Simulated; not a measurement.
# Ni4Ti4O12, PBE +U: a self-consistent calculation at fixed positions

Program: an electronic-structure code (development build), plane waves with its own PAW datasets. The cell matches entry 9007389 of the Crystallography Open Database, at 0.973 times its volume per atom.

## Input

Lengths are in Å, energies in eV and positions fractional. Keys for the starting density, mixing and convergence are left out.

```yaml
crystal:
  lattice:
    - [0.0, 2.87914339, 9.11222006]
    - [-2.493415, -1.43957169, 9.11222006]
    - [2.493415, -1.43957169, 9.11222006]
  atoms:
    - { symbol: Ni, position: [0.1753, 0.1753, 0.1753] }
    - { symbol: Ni, position: [0.6753, 0.6753, 0.6753] }
    - { symbol: Ni, position: [0.3247, 0.3247, 0.3247] }
    - { symbol: Ni, position: [0.8247, 0.8247, 0.8247] }
    - { symbol: Ti, position: [0.07225, 0.07225, 0.07225] }
    - { symbol: Ti, position: [0.57225, 0.57225, 0.57225] }
    - { symbol: Ti, position: [0.42775, 0.42775, 0.42775] }
    - { symbol: Ti, position: [0.92775, 0.92775, 0.92775] }
    - { symbol: O, position: [0.14055, 0.80765, 0.42005] }
    - { symbol: O, position: [0.64055, 0.30765, 0.92005] }
    - { symbol: O, position: [0.42005, 0.14055, 0.80765] }
    - { symbol: O, position: [0.92005, 0.64055, 0.30765] }
    - { symbol: O, position: [0.30765, 0.92005, 0.64055] }
    - { symbol: O, position: [0.80765, 0.42005, 0.14055] }
    - { symbol: O, position: [0.35945, 0.69235, 0.07995] }
    - { symbol: O, position: [0.85945, 0.19235, 0.57995] }
    - { symbol: O, position: [0.07995, 0.35945, 0.69235] }
    - { symbol: O, position: [0.57995, 0.85945, 0.19235] }
    - { symbol: O, position: [0.19235, 0.57995, 0.85945] }
    - { symbol: O, position: [0.69235, 0.07995, 0.35945] }
kpoints:
  mp_grid: { grid: [4, 4, 4], shift: [0.0, 0.0, 0.0] }
magnetization:
  spin_polarized: true
scf:
  occupations: { method: cold, width: 0.1459 }
hamiltonian:
  pseudopotentials: { kind: paw }
  xc: pbe
  hubbard:
    projectors: all-electron-ortho-atomic
    sites: [{ species: Ti, l: d, u: 2.92, j: 0.45 }]
basis:
  ecutwfc: 420
```

## Result

- Free energy: -40169.5541 eV per cell, -2008.4777 eV per atom (its zero depends on the PAW datasets)
- Energy extrapolated to zero smearing: -40169.5541 eV per cell
- Valence electrons: 192
- k-points at the start of the run: 36 (the crystal's symmetry wasn't imposed)
- Spin: collinear
- Total spin moment of the cell: about 0.0 μB

Electrons near each atom are the smooth valence density's integral over a sphere (radii in Å: Ni 1.38, Ti 1.40, O 0.95). The spheres may overlap, only waves up to 11 Å⁻¹ are summed, and the values aren't ionic charges. The spin moments are the program's own, from other spheres that don't overlap.

| Atom | Electrons | Spin moment, μB |
|---|---|---|
| Ni 1 | 17.69 | 1.51 |
| Ni 2 | 17.69 | -1.51 |
| Ni 3 | 17.69 | -1.51 |
| Ni 4 | 17.69 | 1.51 |
| Ti 5 | 12.30 | -0.05 |
| Ti 6 | 12.30 | 0.05 |
| Ti 7 | 12.30 | 0.05 |
| Ti 8 | 12.30 | -0.05 |
| O 9 | 5.79 | 0.09 |
| O 10 | 5.79 | -0.09 |
| O 11 | 5.79 | 0.09 |
| O 12 | 5.79 | -0.09 |
| O 13 | 5.79 | -0.09 |
| O 14 | 5.79 | 0.09 |
| O 15 | 5.79 | -0.09 |
| O 16 | 5.79 | 0.09 |
| O 17 | 5.79 | -0.09 |
| O 18 | 5.79 | 0.09 |
| O 19 | 5.79 | 0.09 |
| O 20 | 5.79 | -0.09 |

Long-wave Fourier components of the smooth valence density, as its integral over the cell times exp(-iG·r), in electrons:

| h k l | d, Å | Re | Im |
|---|---|---|---|
| 2 2 2 | 4.556 | 19.9 | 0.00 |
| 1 0 1 | 4.118 | -11.0 | 0.00 |
| 1 1 0 | 4.118 | -11.0 | 0.00 |
| 0 1 1 | 4.118 | -11.0 | 0.00 |
| 1 1 2 | 3.651 | -31.6 | 0.00 |
| 1 2 1 | 3.651 | -31.6 | 0.00 |
| 2 1 1 | 3.651 | -31.6 | 0.00 |
| 3 3 2 | 2.680 | -59.9 | 0.00 |
| 3 2 3 | 2.680 | -59.9 | 0.00 |
| 2 3 3 | 2.680 | -59.9 | 0.00 |
| 0 1 -1 | 2.493 | 50.7 | 0.00 |
| 1 0 -1 | 2.493 | 50.7 | 0.00 |
| 1 -1 0 | 2.493 | 50.7 | 0.00 |
| 3 3 4 | 2.310 | -4.63 | 0.00 |

This state isn't known to be the ground state.
